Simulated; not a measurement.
# Hg2Eu, PBE: a self-consistent calculation at fixed positions

Program: an electronic-structure code (development build), plane waves with its own PAW datasets. The cell is a known structure type with other elements put in, then strained and with its atoms displaced. It was generated, and needn't be a real material.

## Input

Lengths are in Å, energies in eV and positions fractional. Keys for the starting density, mixing and convergence are left out.

```yaml
crystal:
  lattice:
    - [5.077169, -0.013444, 0.001992]
    - [-2.550228, 4.40662, -0.014976]
    - [0.001564, -0.012671, 3.967893]
  atoms:
    - { symbol: Hg, position: [0.286177, 0.641503, 0.529146] }
    - { symbol: Hg, position: [0.561376, 0.399732, 0.492297] }
    - { symbol: Eu, position: [0.922411, 0.957572, 0.989268] }
kpoints:
  mp_grid: { grid: [4, 4, 5], shift: [0.5, 0.0, 0.5] }
magnetization:
  spin_polarized: false
scf:
  occupations: { method: fermi_dirac }
  lower_state_search: "off"
hamiltonian:
  pseudopotentials: { kind: paw }
  xc: pbe
basis:
  ecutwfc: 420
```

## Result

- Free energy: -36386.2183 eV per cell, -12128.7394 eV per atom (its zero depends on the PAW datasets)
- Energy extrapolated to zero smearing: -36385.7494 eV per cell
- Valence electrons: 57
- k-points at the start of the run: 40
- Spin: not polarised

Electrons near each atom are the smooth valence density's integral over a sphere (radii in Å: Hg 1.40, Eu 1.40). The spheres may overlap, only waves up to 11 Å⁻¹ are summed, and the values aren't ionic charges.

| Atom | Electrons |
|---|---|
| Hg 1 | 18.83 |
| Hg 2 | 18.85 |
| Eu 3 | 14.67 |

Long-wave Fourier components of the smooth valence density, as its integral over the cell times exp(-iG·r), in electrons:

| h k l | d, Å | Re | Im |
|---|---|---|---|
| 1 -1 0 | 4.408 | 10.8 | 1.73 |
| 0 1 0 | 4.400 | -10.7 | 6.31 |
| 1 0 0 | 4.388 | -7.21 | -3.61 |
| 0 0 1 | 3.968 | -18.2 | 2.83 |
| 0 1 -1 | 2.956 | 29.0 | 0.63 |
| 1 -1 1 | 2.955 | 7.78 | 1.91 |
| 1 0 -1 | 2.947 | 20.3 | 11.0 |
| 1 -1 -1 | 2.943 | 12.6 | 4.04 |
| 1 0 1 | 2.939 | 24.5 | 12.2 |
| 0 1 1 | 2.937 | 24.3 | 0.00 |
| 1 -2 0 | 2.546 | 19.6 | 9.96 |
| 2 -1 0 | 2.539 | 14.1 | 20.2 |
| 1 1 0 | 2.534 | 25.7 | 12.8 |
| 2 -2 0 | 2.204 | 0.18 | -13.6 |

This state isn't known to be the ground state.
